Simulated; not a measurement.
# Pb3O8V2, a composed functional: a self-consistent calculation at fixed positions

Program: an electronic-structure code (development build), plane waves with its own PAW datasets. The cell is strained, with displaced atoms. It was generated, and needn't be a real material.

## Input

Lengths are in Å, energies in eV and positions fractional. Keys for the starting density, mixing and convergence are left out.

```yaml
crystal:
  lattice:
    - [7.65237985, 0.04703559, 0.09577988]
    - [5.34675395, 5.60933128, 0.1542654]
    - [5.38965365, 2.3979177, 5.16087697]
  atoms:
    - { symbol: Pb, position: [0.00035581, 0.99558587, 0.00288301] }
    - { symbol: O, position: [0.3403507, 0.33400986, 0.33151867] }
    - { symbol: O, position: [0.66470593, 0.6626295, 0.66836465] }
    - { symbol: O, position: [0.2824889, 0.28419688, 0.74828908] }
    - { symbol: O, position: [0.74530756, 0.28656962, 0.28141338] }
    - { symbol: O, position: [0.28446824, 0.75021549, 0.28366395] }
    - { symbol: O, position: [0.71933576, 0.71627046, 0.25173626] }
    - { symbol: O, position: [0.71736635, 0.25058042, 0.71894916] }
    - { symbol: O, position: [0.24878974, 0.72082854, 0.7174711] }
    - { symbol: Pb, position: [0.20798399, 0.20868972, 0.20732699] }
    - { symbol: Pb, position: [0.79008703, 0.79775631, 0.78929838] }
    - { symbol: V, position: [0.41299751, 0.41292138, 0.41101416] }
    - { symbol: V, position: [0.58930718, 0.58547752, 0.58806941] }
kpoints:
  mp_grid: { grid: [4, 4, 4], shift: [0.0, 0.0, 0.5] }
magnetization:
  spin_polarized: false
scf:
  occupations: { method: fermi_dirac }
  lower_state_search: "off"
hamiltonian:
  pseudopotentials: { kind: paw }
  xc: { exchange: r2scan, correlation: pbe }
basis:
  ecutwfc: 500
```

## Result

- Free energy: -46143.3484 eV per cell, -3549.4883 eV per atom (its zero depends on the PAW datasets)
- Energy extrapolated to zero smearing: -46143.3484 eV per cell
- Valence electrons: 116
- k-points at the start of the run: 32
- Spin: not polarised

Electrons near each atom are the smooth valence density's integral over a sphere (radii in Å: Pb 1.40, O 0.95, V 1.40). The spheres may overlap, only waves up to 11 Å⁻¹ are summed, and the values aren't ionic charges.

| Atom | Electrons |
|---|---|
| Pb 1 | 11.57 |
| O 2 | 5.81 |
| O 3 | 5.80 |
| O 4 | 5.71 |
| O 5 | 5.74 |
| O 6 | 5.72 |
| O 7 | 5.71 |
| O 8 | 5.73 |
| O 9 | 5.71 |
| Pb 10 | 11.60 |
| Pb 11 | 11.60 |
| V 12 | 15.43 |
| V 13 | 15.30 |

Long-wave Fourier components of the smooth valence density, as its integral over the cell times exp(-iG·r), in electrons:

| h k l | d, Å | Re | Im |
|---|---|---|---|
| 1 1 1 | 6.926 | -5.35 | 0.20 |
| 0 0 1 | 5.055 | -12.0 | -0.17 |
| 1 0 0 | 5.035 | -12.4 | 0.23 |
| 0 1 0 | 5.021 | -12.0 | 0.09 |
| 0 1 1 | 4.740 | 8.01 | 0.35 |
| 1 0 1 | 4.624 | 7.75 | -0.14 |
| 1 1 0 | 4.573 | 8.37 | 0.44 |
| 1 1 2 | 3.723 | -5.99 | 0.06 |
| 1 2 1 | 3.670 | -6.45 | 0.11 |
| 2 1 1 | 3.626 | -6.27 | 0.72 |
| 2 2 2 | 3.463 | -19.5 | 0.34 |
| 1 2 2 | 3.310 | 31.3 | 0.07 |
| 2 1 2 | 3.235 | 31.3 | -0.12 |
| 2 2 1 | 3.191 | 30.7 | 0.06 |

This state isn't known to be the ground state.
